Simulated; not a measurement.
# Pd3Lu, a composed functional: a self-consistent calculation at fixed positions

Program: an electronic-structure code (development build), plane waves with its own PAW datasets. The cell is a known structure type with other elements put in, at an estimated volume. It was generated, and needn't be a real material.

## Input

Lengths are in Å, energies in eV and positions fractional. Keys for the starting density, mixing and convergence are left out.

```yaml
crystal:
  lattice:
    - [4.098988, 0.0, 0.0]
    - [0.0, 4.098988, 0.0]
    - [0.0, 0.0, 4.098988]
  atoms:
    - { symbol: Pd, position: [0.0, 0.5, 0.5] }
    - { symbol: Pd, position: [0.5, 0.0, 0.5] }
    - { symbol: Pd, position: [0.5, 0.5, 0.0] }
    - { symbol: Lu, position: [0.0, 0.0, 0.0] }
kpoints:
  mp_grid: { grid: [5, 5, 5], shift: [0.5, 0.5, 0.5] }
magnetization:
  spin_polarized: false
scf:
  occupations: { method: fermi_dirac, width: 0.0635 }
  lower_state_search: "off"
hamiltonian:
  pseudopotentials: { kind: paw }
  xc: { exchange: { rpw86: 0.65, b88: 0.35 }, correlation: pbe }
basis:
  ecutwfc: 420
```

## Result

- Free energy: -35818.4644 eV per cell, -8954.6161 eV per atom (its zero depends on the PAW datasets)
- Energy extrapolated to zero smearing: -35818.4495 eV per cell
- Valence electrons: 79
- k-points at the start of the run: 10
- Spin: not polarised

Electrons near each atom are the smooth valence density's integral over a sphere (radii in Å: Pd 1.40, Lu 1.40). The spheres may overlap, only waves up to 11 Å⁻¹ are summed, and the values aren't ionic charges.

| Atom | Electrons |
|---|---|
| Pd 1 | 17.33 |
| Pd 2 | 17.33 |
| Pd 3 | 17.33 |
| Lu 4 | 23.00 |

Long-wave Fourier components of the smooth valence density, as its integral over the cell times exp(-iG·r), in electrons:

| h k l | d, Å | Re | Im |
|---|---|---|---|
| 0 0 1 | 4.099 | 5.78 | 0.00 |
| 0 1 0 | 4.099 | 5.78 | 0.00 |
| 1 0 0 | 4.099 | 5.78 | 0.00 |
| 0 1 1 | 2.898 | 5.48 | 0.00 |
| 0 1 -1 | 2.898 | 5.48 | 0.00 |
| 1 0 1 | 2.898 | 5.48 | 0.00 |
| 1 0 -1 | 2.898 | 5.48 | 0.00 |
| 1 1 0 | 2.898 | 5.48 | 0.00 |
| 1 -1 0 | 2.898 | 5.48 | 0.00 |
| 1 1 1 | 2.367 | 42.3 | 0.00 |
| 1 1 -1 | 2.367 | 42.3 | 0.00 |
| 1 -1 1 | 2.367 | 42.3 | 0.00 |
| 1 -1 -1 | 2.367 | 42.3 | 0.00 |
| 0 0 2 | 2.050 | 35.9 | 0.00 |

This state isn't known to be the ground state.
